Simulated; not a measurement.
# Th2Ti4O12, PBE: a self-consistent calculation at fixed positions

Program: an electronic-structure code (development build), plane waves with its own PAW datasets. The cell matches entry 9006639 of the Crystallography Open Database, at 1.010 times its volume per atom.

## Input

Lengths are in Å, energies in eV and positions fractional. Keys for the starting density, mixing and convergence are left out.

```yaml
crystal:
  lattice:
    - [9.84635353, 3.83540251, 0.0]
    - [4.92317677, -1.91770126, 0.0]
    - [3.4006841, 0.0, -6.18069878]
  atoms:
    - { symbol: Th, position: [0.0, 0.0, 0.0] }
    - { symbol: Th, position: [0.5, 0.0, 0.0] }
    - { symbol: Ti, position: [0.4118, 0.8236, 0.6052] }
    - { symbol: Ti, position: [0.9118, 0.8236, 0.6052] }
    - { symbol: Ti, position: [0.0882, 0.1764, 0.3948] }
    - { symbol: Ti, position: [0.5882, 0.1764, 0.3948] }
    - { symbol: O, position: [0.49, 0.98, 0.685] }
    - { symbol: O, position: [0.99, 0.98, 0.685] }
    - { symbol: O, position: [0.01, 0.02, 0.315] }
    - { symbol: O, position: [0.51, 0.02, 0.315] }
    - { symbol: O, position: [0.33, 0.66, 0.885] }
    - { symbol: O, position: [0.83, 0.66, 0.885] }
    - { symbol: O, position: [0.17, 0.34, 0.115] }
    - { symbol: O, position: [0.67, 0.34, 0.115] }
    - { symbol: O, position: [0.1415, 0.283, 0.59] }
    - { symbol: O, position: [0.6415, 0.283, 0.59] }
    - { symbol: O, position: [0.3585, 0.717, 0.41] }
    - { symbol: O, position: [0.8585, 0.717, 0.41] }
kpoints:
  mp_grid: { grid: [3, 5, 3], shift: [0.0, 0.5, 0.0] }
magnetization:
  spin_polarized: true
scf:
  occupations: { method: fermi_dirac }
hamiltonian:
  pseudopotentials: { kind: paw }
  xc: pbe
basis:
  ecutwfc: 420
```

## Result

- Free energy: -43305.4129 eV per cell, -2405.8563 eV per atom (its zero depends on the PAW datasets)
- Energy extrapolated to zero smearing: -43305.4129 eV per cell
- Valence electrons: 144
- k-points at the start of the run: 23
- Spin: collinear, with every site's spin moment under 0.01 μB

Electrons near each atom are the smooth valence density's integral over a sphere (radii in Å: Th 1.40, Ti 1.40, O 0.95). The spheres may overlap, only waves up to 11 Å⁻¹ are summed, and the values aren't ionic charges.

| Atom | Electrons |
|---|---|
| Th 1 | 8.61 |
| Th 2 | 8.61 |
| Ti 3 | 12.02 |
| Ti 4 | 12.02 |
| Ti 5 | 12.02 |
| Ti 6 | 12.02 |
| O 7 | 5.77 |
| O 8 | 5.77 |
| O 9 | 5.77 |
| O 10 | 5.77 |
| O 11 | 5.76 |
| O 12 | 5.76 |
| O 13 | 5.76 |
| O 14 | 5.76 |
| O 15 | 5.74 |
| O 16 | 5.74 |
| O 17 | 5.74 |
| O 18 | 5.74 |

Long-wave Fourier components of the smooth valence density, as its integral over the cell times exp(-iG·r), in electrons:

| h k l | d, Å | Re | Im |
|---|---|---|---|
| 0 0 1 | 6.181 | -25.9 | 0.00 |
| 2 1 1 | 4.780 | 18.8 | 0.00 |
| 2 1 0 | 4.313 | -16.2 | 0.00 |
| 0 1 0 | 3.505 | 29.1 | 0.00 |
| 2 0 0 | 3.505 | 29.1 | 0.00 |
| 2 1 2 | 3.407 | 35.9 | 0.00 |
| 0 1 1 | 3.342 | -33.4 | 0.00 |
| 2 0 1 | 3.342 | -33.4 | 0.00 |
| 0 0 2 | 3.090 | 12.8 | 0.00 |
| 2 1 -1 | 2.935 | 33.0 | 0.00 |
| 0 1 -1 | 2.821 | 4.05 | 0.00 |
| 2 0 -1 | 2.821 | 4.05 | 0.00 |
| 0 1 2 | 2.582 | -9.77 | 0.00 |
| 2 0 2 | 2.582 | -9.77 | 0.00 |

This state isn't known to be the ground state.
